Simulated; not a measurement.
# Fe4P4O12, PBE +U: a self-consistent calculation at fixed positions

Program: an electronic-structure code (development build), plane waves with its own PAW datasets. The cell is a known structure type with other elements put in, at an estimated volume. It was generated, and needn't be a real material.

## Input

Lengths are in Å, energies in eV and positions fractional. Keys for the starting density, mixing and convergence are left out.

```yaml
crystal:
  lattice:
    - [2.49274483, 4.31755593, 0.0]
    - [-2.49274483, 4.31755593, 0.0]
    - [-4.98548967, 2.87836401, 10.88220742]
  atoms:
    - { symbol: Fe, position: [0.0, 0.0, 0.0], spin: 4.0 }
    - { symbol: Fe, position: [0.0, 0.0, 0.5], spin: 4.0 }
    - { symbol: Fe, position: [0.5, 0.0, 0.25], spin: -4.0 }
    - { symbol: Fe, position: [0.5, 0.0, 0.75], spin: -4.0 }
    - { symbol: P, position: [0.25, 0.5, 0.375] }
    - { symbol: P, position: [0.25, 0.5, 0.875] }
    - { symbol: P, position: [0.75, 0.5, 0.125] }
    - { symbol: P, position: [0.75, 0.5, 0.625] }
    - { symbol: O, position: [0.5241, 0.2259, 0.375] }
    - { symbol: O, position: [0.5241, 0.2259, 0.875] }
    - { symbol: O, position: [0.25, 0.7741, 0.375] }
    - { symbol: O, position: [0.25, 0.7741, 0.875] }
    - { symbol: O, position: [0.9759, 0.5, 0.375] }
    - { symbol: O, position: [0.9759, 0.5, 0.875] }
    - { symbol: O, position: [0.4759, 0.7741, 0.125] }
    - { symbol: O, position: [0.4759, 0.7741, 0.625] }
    - { symbol: O, position: [0.75, 0.2259, 0.125] }
    - { symbol: O, position: [0.75, 0.2259, 0.625] }
    - { symbol: O, position: [0.0241, 0.5, 0.125] }
    - { symbol: O, position: [0.0241, 0.5, 0.625] }
kpoints:
  mp_grid: { grid: [4, 5, 2], shift: [0.0, 0.5, 0.0] }
magnetization:
  spin_polarized: true
scf:
  occupations: { method: fermi_dirac }
hamiltonian:
  pseudopotentials: { kind: paw }
  xc: pbe
  hubbard:
    projectors: all-electron-ortho-atomic
    sites: [{ species: Fe, l: d, u_eff: 5.55 }]
basis:
  ecutwfc: 420
```

## Result

- Free energy: -27733.7129 eV per cell, -1386.6856 eV per atom (its zero depends on the PAW datasets)
- Energy extrapolated to zero smearing: -27733.6904 eV per cell
- Valence electrons: 156
- k-points at the start of the run: 22
- Spin: collinear
- Total spin moment of the cell: about 0.0 μB

Electrons near each atom are the smooth valence density's integral over a sphere (radii in Å: Fe 1.40, P 1.39, O 0.95). The spheres may overlap, only waves up to 11 Å⁻¹ are summed, and the values aren't ionic charges. The spin moments are the program's own, from other spheres that don't overlap.

| Atom | Electrons | Spin moment, μB |
|---|---|---|
| Fe 1 | 15.25 | 2.71 |
| Fe 2 | 15.25 | 2.71 |
| Fe 3 | 15.25 | -2.71 |
| Fe 4 | 15.25 | -2.71 |
| P 5 | 11.28 | 0.00 |
| P 6 | 11.28 | 0.00 |
| P 7 | 11.28 | 0.00 |
| P 8 | 11.28 | 0.00 |
| O 9 | 6.07 | 0.00 |
| O 10 | 6.07 | 0.00 |
| O 11 | 6.07 | 0.00 |
| O 12 | 6.07 | 0.00 |
| O 13 | 6.07 | 0.00 |
| O 14 | 6.07 | 0.00 |
| O 15 | 6.07 | 0.00 |
| O 16 | 6.07 | 0.00 |
| O 17 | 6.07 | 0.00 |
| O 18 | 6.07 | 0.00 |
| O 19 | 6.07 | 0.00 |
| O 20 | 6.07 | 0.00 |

Long-wave Fourier components of the smooth valence density, as its integral over the cell times exp(-iG·r), in electrons:

| h k l | d, Å | Re | Im |
|---|---|---|---|
| 0 1 2 | 4.174 | -0.06 | 0.00 |
| 1 1 0 | 4.174 | 0.06 | 0.00 |
| 0 1 0 | 3.816 | 27.8 | 0.00 |
| 1 0 -2 | 3.816 | 28.0 | 0.00 |
| 1 1 2 | 3.816 | 27.9 | 0.00 |
| 0 1 4 | 2.966 | 64.8 | 0.00 |
| 1 0 2 | 2.966 | 64.6 | 0.00 |
| 1 1 -2 | 2.966 | 64.8 | 0.00 |
| 0 0 4 | 2.721 | -12.7 | 0.00 |
| 1 2 2 | 2.493 | 25.1 | 0.00 |
| 1 -1 -2 | 2.493 | 25.3 | 0.00 |
| 2 1 0 | 2.493 | 25.3 | 0.00 |
| 1 -1 0 | 2.266 | -32.3 | 0.00 |
| 2 1 -2 | 2.266 | -32.4 | 0.00 |

This state isn't known to be the ground state.
